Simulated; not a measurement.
# TaMo, PBE: a self-consistent calculation at fixed positions

Program: an electronic-structure code (development build), plane waves with its own PAW datasets. The cell is a known structure type with other elements put in, at an estimated volume. It was generated, and needn't be a real material.

## Input

Lengths are in Å, energies in eV and positions fractional. Keys for the starting density, mixing and convergence are left out.

```yaml
crystal:
  lattice:
    - [0.0, 2.466286, 2.466286]
    - [2.466286, 0.0, 2.466286]
    - [2.466286, 2.466286, 0.0]
  atoms:
    - { symbol: Ta, position: [0.0, 0.0, 0.0] }
    - { symbol: Mo, position: [0.5, 0.5, 0.5] }
kpoints:
  mp_grid: { grid: [6, 6, 6], shift: [0.0, 0.0, 0.0] }
magnetization:
  spin_polarized: false
scf:
  occupations: { method: fermi_dirac }
  lower_state_search: "off"
hamiltonian:
  pseudopotentials: { kind: paw }
  xc: pbe
basis:
  ecutwfc: 420
```

## Result

- Free energy: -14884.9719 eV per cell, -7442.4860 eV per atom (its zero depends on the PAW datasets)
- Energy extrapolated to zero smearing: -14884.9553 eV per cell
- Valence electrons: 27
- k-points at the start of the run: 16
- Spin: not polarised

Electrons near each atom are the smooth valence density's integral over a sphere (radii in Å: Ta 1.40, Mo 1.40). The spheres may overlap, only waves up to 11 Å⁻¹ are summed, and the values aren't ionic charges.

| Atom | Electrons |
|---|---|
| Ta 1 | 12.07 |
| Mo 2 | 13.58 |

Long-wave Fourier components of the smooth valence density, as the integral over the cell of the density times exp(-iG·r), in electrons:

| h k l | d, Å | Re | Im |
|---|---|---|---|
| 0 0 1 | 2.848 | -1.16 | 0.00 |
| 0 1 0 | 2.848 | -1.16 | 0.00 |
| 1 0 0 | 2.848 | -1.16 | 0.00 |
| 1 1 1 | 2.848 | -1.16 | 0.00 |
| 0 1 1 | 2.466 | 11.2 | 0.00 |
| 1 0 1 | 2.466 | 11.2 | 0.00 |
| 1 1 0 | 2.466 | 11.2 | 0.00 |
| 0 1 -1 | 1.744 | 5.78 | 0.00 |
| 1 0 -1 | 1.744 | 5.78 | 0.00 |
| 1 1 2 | 1.744 | 5.78 | 0.00 |
| 1 -1 0 | 1.744 | 5.78 | 0.00 |
| 1 2 1 | 1.744 | 5.78 | 0.00 |
| 2 1 1 | 1.744 | 5.78 | 0.00 |
| 0 1 2 | 1.487 | -0.64 | 0.00 |

This state isn't known to be the ground state.
